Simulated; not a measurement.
# OsF6K, a composed functional: a self-consistent calculation at fixed positions

Program: an electronic-structure code (development build), plane waves with its own PAW datasets. The cell is a slab in vacuum. It was generated, and needn't be a real material.

## Input

Lengths are in Å, energies in eV and positions fractional. Keys for the starting density, mixing and convergence are left out.

```yaml
crystal:
  lattice:
    - [5.024706, 0.0, 0.0]
    - [-0.677835, 5.017203, 0.0]
    - [0.0, 0.0, 15.156054]
  atoms:
    - { symbol: Os, position: [0.875968, 0.863886, 0.277173] }
    - { symbol: F, position: [0.705728, 0.999392, 0.173038] }
    - { symbol: F, position: [0.62231, 0.638021, 0.306219] }
    - { symbol: F, position: [0.026193, 0.62447, 0.208252] }
    - { symbol: F, position: [0.189885, 0.878122, 0.039462] }
    - { symbol: F, position: [0.180764, 0.084187, 0.235329] }
    - { symbol: F, position: [0.877615, 0.281251, 0.017661] }
    - { symbol: K, position: [0.463482, 0.451058, 0.119585] }
kpoints:
  mp_grid: { grid: [4, 4, 1], shift: [0.0, 0.0, 0.0] }
magnetization:
  spin_polarized: false
scf:
  occupations: { method: fermi_dirac }
  lower_state_search: "off"
hamiltonian:
  pseudopotentials: { kind: paw }
  xc: { exchange: { rpw86: 0.46, slater: 0.54 }, correlation: vwn5 }
basis:
  ecutwfc: 420
```

## Result

- Free energy: -17688.7148 eV per cell, -2211.0893 eV per atom (its zero depends on the PAW datasets)
- Energy extrapolated to zero smearing: -17688.4520 eV per cell
- Valence electrons: 67
- k-points at the start of the run: 10
- Spin: not polarised

Electrons near each atom are the smooth valence density's integral over a sphere (radii in Å: Os 1.40, F 0.96, K 1.40). The spheres may overlap, only waves up to 11 Å⁻¹ are summed, and the values aren't ionic charges.

| Atom | Electrons |
|---|---|
| Os 1 | 15.95 |
| F 2 | 6.61 |
| F 3 | 6.92 |
| F 4 | 6.70 |
| F 5 | 6.41 |
| F 6 | 6.71 |
| F 7 | 6.41 |
| K 8 | 7.78 |

Long-wave Fourier components of the smooth valence density, as its integral over the cell times exp(-iG·r), in electrons:

| h k l | d, Å | Re | Im |
|---|---|---|---|
| 0 0 1 | 15.156 | 20.9 | -49.8 |
| 0 0 2 | 7.578 | -21.6 | -13.8 |
| 0 0 3 | 5.052 | 5.43 | 13.7 |
| 0 1 0 | 5.017 | 8.35 | 11.5 |
| 1 0 0 | 4.979 | 11.9 | 9.22 |
| 0 1 1 | 4.763 | 14.6 | -13.1 |
| 0 1 -1 | 4.763 | -12.7 | 1.63 |
| 1 0 1 | 4.731 | 12.3 | -11.4 |
| 1 0 -1 | 4.731 | -5.73 | 4.68 |
| 0 1 2 | 4.183 | -12.1 | -14.4 |
| 0 1 -2 | 4.183 | -1.14 | -14.8 |
| 1 0 2 | 4.162 | -10.4 | -6.79 |
| 1 0 -2 | 4.162 | 0.12 | -10.4 |
| 1 -1 0 | 3.798 | 13.9 | -4.00 |

This state isn't known to be the ground state.
